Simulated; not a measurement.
# Be2C, a composed functional: a self-consistent calculation at fixed positions

Program: an electronic-structure code (development build), plane waves with its own PAW datasets. The cell is strained, with displaced atoms. It was generated, and needn't be a real material.

## Input

Lengths are in Å, energies in eV and positions fractional. Keys for the starting density, mixing and convergence are left out.

```yaml
crystal:
  lattice:
    - [-0.026162, 1.977458, 2.123285]
    - [2.079059, -0.045869, 2.142992]
    - [2.174096, 2.092202, -0.140906]
  atoms:
    - { symbol: Be, position: [0.256716, 0.235336, 0.268456] }
    - { symbol: Be, position: [0.761446, 0.772808, 0.7517] }
    - { symbol: C, position: [0.987223, 0.008415, 0.991693] }
kpoints:
  mp_grid: { grid: [7, 7, 7], shift: [0.0, 0.5, 0.5] }
magnetization:
  spin_polarized: false
scf:
  occupations: { method: gaussian, width: 0.0731 }
  lower_state_search: "off"
hamiltonian:
  pseudopotentials: { kind: paw }
  xc: { exchange: r2scan, correlation: pbe }
basis:
  ecutwfc: 500
```

## Result

- Free energy: -439.2134 eV per cell, -146.4045 eV per atom (its zero depends on the PAW datasets)
- Energy extrapolated to zero smearing: -439.2134 eV per cell
- Valence electrons: 8
- k-points at the start of the run: 172
- Spin: not polarised

Electrons near each atom are the smooth valence density's integral over a sphere (radii in Å: Be 1.31, C 1.06). The spheres may overlap, only waves up to 11 Å⁻¹ are summed, and the values aren't ionic charges.

| Atom | Electrons |
|---|---|
| Be 1 | 3.34 |
| Be 2 | 3.43 |
| C 3 | 4.33 |

Long-wave Fourier components of the smooth valence density, as its integral over the cell times exp(-iG·r), in electrons:

| h k l | d, Å | Re | Im |
|---|---|---|---|
| 0 0 1 | 2.594 | 2.17 | 0.13 |
| 0 1 0 | 2.448 | 2.07 | -0.11 |
| 1 0 0 | 2.413 | 1.93 | 0.17 |
| 1 1 1 | 2.380 | 1.80 | 0.19 |
| 1 1 0 | 2.196 | 1.22 | 0.10 |
| 0 1 1 | 2.136 | 1.18 | 0.04 |
| 1 0 1 | 2.053 | 1.10 | 0.25 |
| 1 0 -1 | 1.575 | 0.44 | 0.02 |
| 0 1 -1 | 1.558 | 0.43 | -0.06 |
| 1 1 2 | 1.503 | 0.26 | 0.09 |
| 1 2 1 | 1.492 | 0.26 | 0.04 |
| 1 -1 0 | 1.459 | 0.23 | 0.05 |
| 2 1 1 | 1.447 | 0.15 | 0.09 |
| 1 1 -1 | 1.367 | 0.19 | 0.02 |

This state isn't known to be the ground state.
